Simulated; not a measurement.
# C2SbOsO6, a composed functional: a self-consistent calculation at fixed positions

Program: an electronic-structure code (development build), plane waves with its own PAW datasets. The cell is a known structure type with other elements put in, at an estimated volume. It was generated, and needn't be a real material.

## Input

Lengths are in Å, energies in eV and positions fractional. Keys for the starting density, mixing and convergence are left out.

```yaml
crystal:
  lattice:
    - [0.0, 3.62385034, 3.62385034]
    - [3.62385034, 0.0, 3.62385034]
    - [3.62385034, 3.62385034, 0.0]
  atoms:
    - { symbol: C, position: [0.25, 0.25, 0.25] }
    - { symbol: C, position: [0.75, 0.75, 0.75] }
    - { symbol: Sb, position: [0.5, 0.5, 0.5] }
    - { symbol: Os, position: [0.0, 0.0, 0.0] }
    - { symbol: O, position: [0.767, 0.233, 0.233] }
    - { symbol: O, position: [0.233, 0.767, 0.233] }
    - { symbol: O, position: [0.233, 0.767, 0.767] }
    - { symbol: O, position: [0.767, 0.233, 0.767] }
    - { symbol: O, position: [0.233, 0.233, 0.767] }
    - { symbol: O, position: [0.767, 0.767, 0.233] }
kpoints:
  mp_grid: { grid: [4, 4, 4], shift: [0.0, 0.0, 0.0] }
magnetization:
  spin_polarized: false
scf:
  occupations: { method: tetrahedron }
  lower_state_search: "off"
hamiltonian:
  pseudopotentials: { kind: paw }
  xc: { exchange: { rpbe: 0.31, b88: 0.69 }, correlation: vwn5 }
basis:
  ecutwfc: 420
```

## Result

- Free energy: -22008.6052 eV per cell, -2200.8605 eV per atom (its zero depends on the PAW datasets)
- Valence electrons: 75
- k-points at the start of the run: 8
- Spin: not polarised

Electrons near each atom are the smooth valence density's integral over a sphere (radii in Å: C 1.06, Sb 1.40, Os 1.40, O 0.95). The spheres may overlap, only waves up to 11 Å⁻¹ are summed, and the values aren't ionic charges.

| Atom | Electrons |
|---|---|
| C 1 | 3.05 |
| C 2 | 3.05 |
| Sb 3 | 14.16 |
| Os 4 | 19.21 |
| O 5 | 6.04 |
| O 6 | 6.04 |
| O 7 | 6.04 |
| O 8 | 6.04 |
| O 9 | 6.04 |
| O 10 | 6.04 |

Long-wave Fourier components of the smooth valence density, as its integral over the cell times exp(-iG·r), in electrons:

| h k l | d, Å | Re | Im |
|---|---|---|---|
| 0 0 1 | 4.184 | 3.94 | 0.00 |
| 0 1 0 | 4.184 | 3.94 | 0.00 |
| 1 0 0 | 4.184 | 3.94 | 0.00 |
| 1 1 1 | 4.184 | 3.94 | 0.00 |
| 0 1 1 | 3.624 | 25.0 | 0.00 |
| 1 0 1 | 3.624 | 25.0 | 0.00 |
| 1 1 0 | 3.624 | 25.0 | 0.00 |
| 1 2 1 | 2.562 | 10.9 | 0.00 |
| 2 1 1 | 2.562 | 10.9 | 0.00 |
| 0 1 -1 | 2.562 | 10.9 | 0.00 |
| 1 0 -1 | 2.562 | 10.9 | 0.00 |
| 1 1 2 | 2.562 | 10.9 | 0.00 |
| 1 -1 0 | 2.562 | 10.9 | 0.00 |
| 1 2 2 | 2.185 | -1.28 | 0.00 |

This state isn't known to be the ground state.
